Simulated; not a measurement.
# Pr2Ti2O6, r2SCAN +U: a self-consistent calculation at fixed positions

Program: an electronic-structure code (development build), plane waves with its own PAW datasets. The cell is a known structure type with other elements put in, at an estimated volume. It was generated, and needn't be a real material.

## Input

Lengths are in Å, energies in eV and positions fractional. Keys for the starting density, mixing and convergence are left out.

```yaml
crystal:
  lattice:
    - [2.79906501, 1.61604005, 4.49511565]
    - [-2.79906501, 1.61604005, 4.49511565]
    - [0.0, -3.23208112, 4.49511565]
  atoms:
    - { symbol: Pr, position: [0.25, 0.25, 0.25], spin: 2.0 }
    - { symbol: Pr, position: [0.75, 0.75, 0.75], spin: 2.0 }
    - { symbol: Ti, position: [0.0, 0.0, 0.0], spin: 1.0 }
    - { symbol: Ti, position: [0.5, 0.5, 0.5], spin: 1.0 }
    - { symbol: O, position: [0.8001, 0.6999, 0.25], spin: 0.0 }
    - { symbol: O, position: [0.25, 0.8001, 0.6999], spin: 0.0 }
    - { symbol: O, position: [0.6999, 0.25, 0.8001], spin: 0.0 }
    - { symbol: O, position: [0.1999, 0.3001, 0.75], spin: 0.0 }
    - { symbol: O, position: [0.75, 0.1999, 0.3001], spin: 0.0 }
    - { symbol: O, position: [0.3001, 0.75, 0.1999], spin: 0.0 }
kpoints:
  mp_grid: { grid: [4, 4, 4], shift: [0.0, 0.0, 0.0] }
magnetization:
  spin_polarized: true
scf:
  occupations: { method: fermi_dirac }
hamiltonian:
  pseudopotentials: { kind: paw }
  xc: r2scan
  hubbard:
    projectors: atomic
    sites:
      - { species: Pr, l: f, u_eff: 7.12 }
      - { species: Ti, l: d, u_eff: 2.59 }
basis:
  ecutwfc: 500
```

## Result

- Free energy: -22329.4067 eV per cell, -2232.9407 eV per atom (its zero depends on the PAW datasets)
- Energy extrapolated to zero smearing: -22329.4004 eV per cell
- Valence electrons: 86
- k-points at the start of the run: 36 (the crystal's symmetry wasn't imposed)
- Spin: collinear
- Total spin moment of the cell: about 6.0 μB

Electrons near each atom are the smooth valence density's integral over a sphere (radii in Å: Pr 1.40, Ti 1.40, O 0.95). The spheres may overlap, only waves up to 11 Å⁻¹ are summed, and the values aren't ionic charges. The spin moments are the program's own, from other spheres that don't overlap.

| Atom | Electrons | Spin moment, μB |
|---|---|---|
| Pr 1 | 10.21 | 1.97 |
| Pr 2 | 10.21 | 1.97 |
| Ti 3 | 11.92 | 0.66 |
| Ti 4 | 11.92 | 0.66 |
| O 5 | 5.79 | -0.02 |
| O 6 | 5.79 | -0.01 |
| O 7 | 5.79 | -0.02 |
| O 8 | 5.79 | -0.02 |
| O 9 | 5.79 | -0.01 |
| O 10 | 5.79 | -0.02 |

Long-wave Fourier components of the smooth valence density, as its integral over the cell times exp(-iG·r), in electrons:

| h k l | d, Å | Re | Im |
|---|---|---|---|
| 0 1 0 | 4.562 | -0.02 | 0.00 |
| 0 0 1 | 4.562 | 0.02 | 0.00 |
| 0 1 1 | 3.936 | 11.6 | 0.00 |
| 1 0 1 | 3.936 | 11.6 | 0.00 |
| 1 1 0 | 3.936 | 11.6 | 0.00 |
| 1 -1 0 | 2.799 | 14.3 | 0.00 |
| 0 1 -1 | 2.799 | 14.3 | 0.00 |
| 1 0 -1 | 2.799 | 14.3 | 0.00 |
| 1 2 1 | 2.768 | 15.6 | -0.01 |
| 2 1 1 | 2.768 | 15.7 | 0.00 |
| 1 1 2 | 2.768 | 15.6 | 0.00 |
| 1 -1 1 | 2.386 | -0.16 | 0.00 |
| 1 1 -1 | 2.386 | 0.16 | -0.01 |
| 0 2 1 | 2.376 | -9.28 | -0.01 |

This state isn't known to be the ground state. An open f shell has many self-consistent states, and a run often ends in a higher one.
